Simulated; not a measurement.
# FeCo, PBE: a self-consistent calculation at fixed positions

Program: an electronic-structure code (development build), plane waves with its own PAW datasets. The cell is a known structure type with other elements put in, at an estimated volume. It was generated, and needn't be a real material.

## Input

Lengths are in Å, energies in eV and positions fractional. Keys for the starting density, mixing and convergence are left out.

```yaml
crystal:
  lattice:
    - [2.77609242, 0.0, 0.0]
    - [0.0, 2.77609242, 0.0]
    - [0.0, 0.0, 2.77609242]
  atoms:
    - { symbol: Fe, position: [0.0, 0.0, 0.0], spin: 2.93, spin_axis: [0.0, 0.0, 1.0] }
    - { symbol: Co, position: [0.5, 0.5, 0.5], spin: 2.2, spin_axis: [0.62133, 0.0, 0.78355] }
kpoints:
  mp_grid: { grid: [6, 6, 6], shift: [0.0, 0.0, 0.0] }
magnetization:
  noncollinear: true
  spin_orbit: false
scf:
  occupations: { method: fermi_dirac, width: 0.0254 }
hamiltonian:
  pseudopotentials: { kind: paw }
  xc: pbe
basis:
  ecutwfc: 420
```

## Result

The moments were held by a constraint that the input above leaves out: spin_locking {"lock_directions": true}.

- Free energy: -9606.4894 eV per cell, -4803.2447 eV per atom (its zero depends on the PAW datasets)
- Energy extrapolated to zero smearing: -9606.4870 eV per cell
- Valence electrons: 33
- k-points at the start of the run: 20
- Spin: spinor wavefunctions
- Total spin moment of the cell: about (1.1, 0.0, 4.1) μB

Electrons near each atom are the smooth valence density's integral over a sphere (radii in Å: Fe 1.40, Co 1.39). The spheres may overlap, only waves up to 11 Å⁻¹ are summed, and the values aren't ionic charges. The spin moments are the program's own, under a smooth weight round each atom that overlaps its neighbours', so an atom can show some of a neighbour's spin and they needn't add up to the total.

| Atom | Electrons | Spin moment (x, y, z), μB |
|---|---|---|
| Fe 1 | 16.06 | 0.02, 0.00, 2.69 |
| Co 2 | 17.10 | 1.06, 0.00, 1.44 |

Long-wave Fourier components of the smooth valence density, as its integral over the cell times exp(-iG·r), in electrons:

| h k l | d, Å | Re | Im |
|---|---|---|---|
| 0 0 1 | 2.776 | -1.17 | 0.00 |
| 0 1 0 | 2.776 | -1.17 | 0.00 |
| 1 0 0 | 2.776 | -1.17 | 0.00 |
| 0 1 1 | 1.963 | 17.5 | 0.00 |
| 0 1 -1 | 1.963 | 17.5 | 0.00 |
| 1 0 1 | 1.963 | 17.5 | 0.00 |
| 1 0 -1 | 1.963 | 17.5 | 0.00 |
| 1 1 0 | 1.963 | 17.5 | 0.00 |
| 1 -1 0 | 1.963 | 17.5 | 0.00 |
| 1 1 1 | 1.603 | -1.15 | 0.00 |
| 1 1 -1 | 1.603 | -1.15 | 0.00 |
| 1 -1 1 | 1.603 | -1.15 | 0.00 |
| 1 -1 -1 | 1.603 | -1.15 | 0.00 |
| 0 0 2 | 1.388 | 11.6 | 0.00 |
